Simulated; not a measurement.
# PbY, PBE: a self-consistent calculation at fixed positions

Program: an electronic-structure code (development build), plane waves with its own PAW datasets. The cell is a known structure type with other elements put in, then strained and with its atoms displaced. It was generated, and needn't be a real material.

## Input

Lengths are in Å, energies in eV and positions fractional. Keys for the starting density, mixing and convergence are left out.

```yaml
crystal:
  lattice:
    - [-0.011848, 3.037617, 2.995296]
    - [3.038344, -0.014021, 2.997468]
    - [3.007258, 3.008702, 0.017066]
  atoms:
    - { symbol: Pb, position: [0.007188, 0.00167, 0.989071] }
    - { symbol: "Y", position: [0.513479, 0.501073, 0.484436] }
kpoints:
  mp_grid: { grid: [5, 5, 5], shift: [0.5, 0.5, 0.5] }
magnetization:
  spin_polarized: false
scf:
  occupations: { method: fermi_dirac }
  lower_state_search: "off"
hamiltonian:
  pseudopotentials: { kind: paw }
  xc: pbe
basis:
  ecutwfc: 420
```

## Result

- Free energy: -15755.6339 eV per cell, -7877.8169 eV per atom (its zero depends on the PAW datasets)
- Energy extrapolated to zero smearing: -15755.6029 eV per cell
- Valence electrons: 25
- k-points at the start of the run: 63
- Spin: not polarised

Electrons near each atom are the smooth valence density's integral over a sphere (radii in Å: Pb 1.40, Y 1.40). The spheres may overlap, only waves up to 11 Å⁻¹ are summed, and the values aren't ionic charges.

| Atom | Electrons |
|---|---|
| Pb 1 | 12.32 |
| Y 2 | 8.96 |

Long-wave Fourier components of the smooth valence density, as its integral over the cell times exp(-iG·r), in electrons:

| h k l | d, Å | Re | Im |
|---|---|---|---|
| 0 1 0 | 3.500 | 2.55 | -0.05 |
| 1 0 0 | 3.496 | 2.56 | 0.13 |
| 1 1 1 | 3.479 | 2.54 | 0.07 |
| 0 0 1 | 3.452 | 2.54 | 0.00 |
| 1 0 1 | 3.030 | 12.8 | 0.25 |
| 0 1 1 | 3.028 | 12.8 | 0.92 |
| 1 1 0 | 2.988 | 12.6 | -0.88 |
| 1 -1 0 | 2.157 | 8.08 | -0.42 |
| 1 2 1 | 2.134 | 7.93 | 0.01 |
| 2 1 1 | 2.133 | 7.92 | -0.40 |
| 1 1 2 | 2.127 | 7.88 | 0.72 |
| 0 1 -1 | 2.122 | 7.84 | -0.70 |
| 1 0 -1 | 2.120 | 7.78 | -1.11 |
| 0 2 1 | 1.834 | 1.17 | -0.03 |

This state isn't known to be the ground state.
